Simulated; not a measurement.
# SrO6GeTe, PBE: a self-consistent calculation at fixed positions

Program: an electronic-structure code (development build), plane waves with its own PAW datasets. The cell is strained, with displaced atoms. It was generated, and needn't be a real material.

## Input

Lengths are in Å, energies in eV and positions fractional. Keys for the starting density, mixing and convergence are left out.

```yaml
crystal:
  lattice:
    - [2.55932, 4.505326, -0.032736]
    - [-2.522259, 4.48393, 0.034073]
    - [-0.07127, 0.000824, 5.450109]
  atoms:
    - { symbol: Sr, position: [0.988714, 0.986296, 0.011459] }
    - { symbol: O, position: [0.331113, 0.660248, 0.298681] }
    - { symbol: O, position: [0.94316, 0.41561, 0.318286] }
    - { symbol: O, position: [0.667787, 0.973098, 0.300079] }
    - { symbol: O, position: [0.990031, 0.627203, 0.70762] }
    - { symbol: O, position: [0.631005, 0.359101, 0.709339] }
    - { symbol: O, position: [0.39157, 0.946745, 0.684773] }
    - { symbol: Ge, position: [0.653853, 0.701648, 0.493067] }
    - { symbol: Te, position: [0.348266, 0.334171, 0.463294] }
kpoints:
  mp_grid: { grid: [4, 4, 4], shift: [0.0, 0.0, 0.0] }
magnetization:
  spin_polarized: false
scf:
  occupations: { method: fermi_dirac }
  lower_state_search: "off"
hamiltonian:
  pseudopotentials: { kind: paw }
  xc: pbe
basis:
  ecutwfc: 420
```

## Result

- Free energy: -18222.0922 eV per cell, -2024.6769 eV per atom (its zero depends on the PAW datasets)
- Energy extrapolated to zero smearing: -18222.0918 eV per cell
- Valence electrons: 76
- k-points at the start of the run: 36
- Spin: not polarised

Electrons near each atom are the smooth valence density's integral over a sphere (radii in Å: Sr 1.40, O 0.95, Ge 1.40, Te 1.40). The spheres may overlap, only waves up to 11 Å⁻¹ are summed, and the values aren't ionic charges.

| Atom | Electrons |
|---|---|
| Sr 1 | 8.13 |
| O 2 | 5.80 |
| O 3 | 5.76 |
| O 4 | 5.82 |
| O 5 | 5.65 |
| O 6 | 5.64 |
| O 7 | 5.75 |
| Ge 8 | 15.11 |
| Te 9 | 14.69 |

Long-wave Fourier components of the smooth valence density, as the integral over the cell of the density times exp(-iG·r), in electrons:

| h k l | d, Å | Re | Im |
|---|---|---|---|
| 0 0 1 | 5.449 | -27.9 | -3.55 |
| 1 1 0 | 4.495 | -8.01 | 2.62 |
| 1 0 0 | 4.439 | -9.12 | 2.89 |
| 0 1 0 | 4.407 | -6.97 | 5.32 |
| 1 0 -1 | 3.480 | 18.4 | 0.02 |
| 1 1 1 | 3.468 | 19.7 | 1.65 |
| 1 1 -1 | 3.466 | 14.7 | 0.12 |
| 0 1 1 | 3.466 | 14.0 | -1.12 |
| 1 0 1 | 3.404 | 16.4 | -0.82 |
| 0 1 -1 | 3.389 | 14.2 | -2.37 |
| 0 0 2 | 2.724 | 0.95 | 4.67 |
| 2 1 0 | 2.590 | 9.34 | -3.21 |
| 1 2 0 | 2.571 | 12.0 | -4.24 |
| 1 -1 0 | 2.540 | 5.76 | 1.53 |

This state isn't known to be the ground state.
